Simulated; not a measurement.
# Te4W4Co4, a composed functional: a self-consistent calculation at fixed positions

Program: an electronic-structure code (development build), plane waves with its own PAW datasets. The cell is a known structure type with other elements put in, at an estimated volume. It was generated, and needn't be a real material.

## Input

Lengths are in Å, energies in eV and positions fractional. Keys for the starting density, mixing and convergence are left out.

```yaml
crystal:
  lattice:
    - [6.902946, 0.0, 0.0]
    - [0.0, 3.848588, 0.0]
    - [0.0, 0.0, 7.992758]
  atoms:
    - { symbol: Te, position: [0.765, 0.25, 0.623] }
    - { symbol: Te, position: [0.735, 0.75, 0.123] }
    - { symbol: Te, position: [0.265, 0.25, 0.877] }
    - { symbol: Te, position: [0.235, 0.75, 0.377] }
    - { symbol: W, position: [0.021, 0.25, 0.18] }
    - { symbol: W, position: [0.479, 0.75, 0.68] }
    - { symbol: W, position: [0.521, 0.25, 0.32] }
    - { symbol: W, position: [0.979, 0.75, 0.82] }
    - { symbol: Co, position: [0.142, 0.25, 0.561] }
    - { symbol: Co, position: [0.358, 0.75, 0.061] }
    - { symbol: Co, position: [0.642, 0.25, 0.939] }
    - { symbol: Co, position: [0.858, 0.75, 0.439] }
kpoints:
  mp_grid: { grid: [3, 5, 3], shift: [0.5, 0.5, 0.0] }
magnetization:
  spin_polarized: false
scf:
  occupations: { method: fermi_dirac }
  lower_state_search: "off"
hamiltonian:
  pseudopotentials: { kind: paw }
  xc:
    exchange: { pbe: { weight: 1.0, kappa: 0.773, mu: 0.1527 } }
    correlation: lda
basis:
  ecutwfc: 420
```

## Result

- Free energy: -89903.6778 eV per cell, -7491.9732 eV per atom (its zero depends on the PAW datasets)
- Energy extrapolated to zero smearing: -89903.4043 eV per cell
- Valence electrons: 188
- k-points at the start of the run: 12
- Spin: not polarised

Electrons near each atom are the smooth valence density's integral over a sphere (radii in Å: Te 1.40, W 1.40, Co 1.39). The spheres may overlap, only waves up to 11 Å⁻¹ are summed, and the values aren't ionic charges.

| Atom | Electrons |
|---|---|
| Te 1 | 14.44 |
| Te 2 | 14.44 |
| Te 3 | 14.44 |
| Te 4 | 14.44 |
| W 5 | 12.25 |
| W 6 | 12.25 |
| W 7 | 12.25 |
| W 8 | 12.25 |
| Co 9 | 16.78 |
| Co 10 | 16.78 |
| Co 11 | 16.78 |
| Co 12 | 16.78 |

Long-wave Fourier components of the smooth valence density, as its integral over the cell times exp(-iG·r), in electrons:

| h k l | d, Å | Re | Im |
|---|---|---|---|
| 1 0 1 | 5.224 | -20.3 | 0.00 |
| 1 0 -1 | 5.224 | -20.3 | 0.00 |
| 0 0 2 | 3.996 | 18.0 | 0.00 |
| 0 1 1 | 3.467 | 18.7 | 0.00 |
| 0 1 -1 | 3.467 | -18.7 | 0.00 |
| 1 0 2 | 3.459 | 8.91 | 0.00 |
| 1 0 -2 | 3.459 | -8.91 | 0.00 |
| 2 0 0 | 3.451 | -19.8 | 0.00 |
| 2 0 1 | 3.169 | 6.66 | 0.00 |
| 2 0 -1 | 3.169 | -6.66 | 0.00 |
| 1 1 1 | 3.099 | 8.04 | 0.00 |
| 1 1 -1 | 3.099 | 8.04 | 0.00 |
| 1 -1 1 | 3.099 | -8.04 | 0.00 |
| 1 -1 -1 | 3.099 | -8.04 | 0.00 |

This state isn't known to be the ground state.
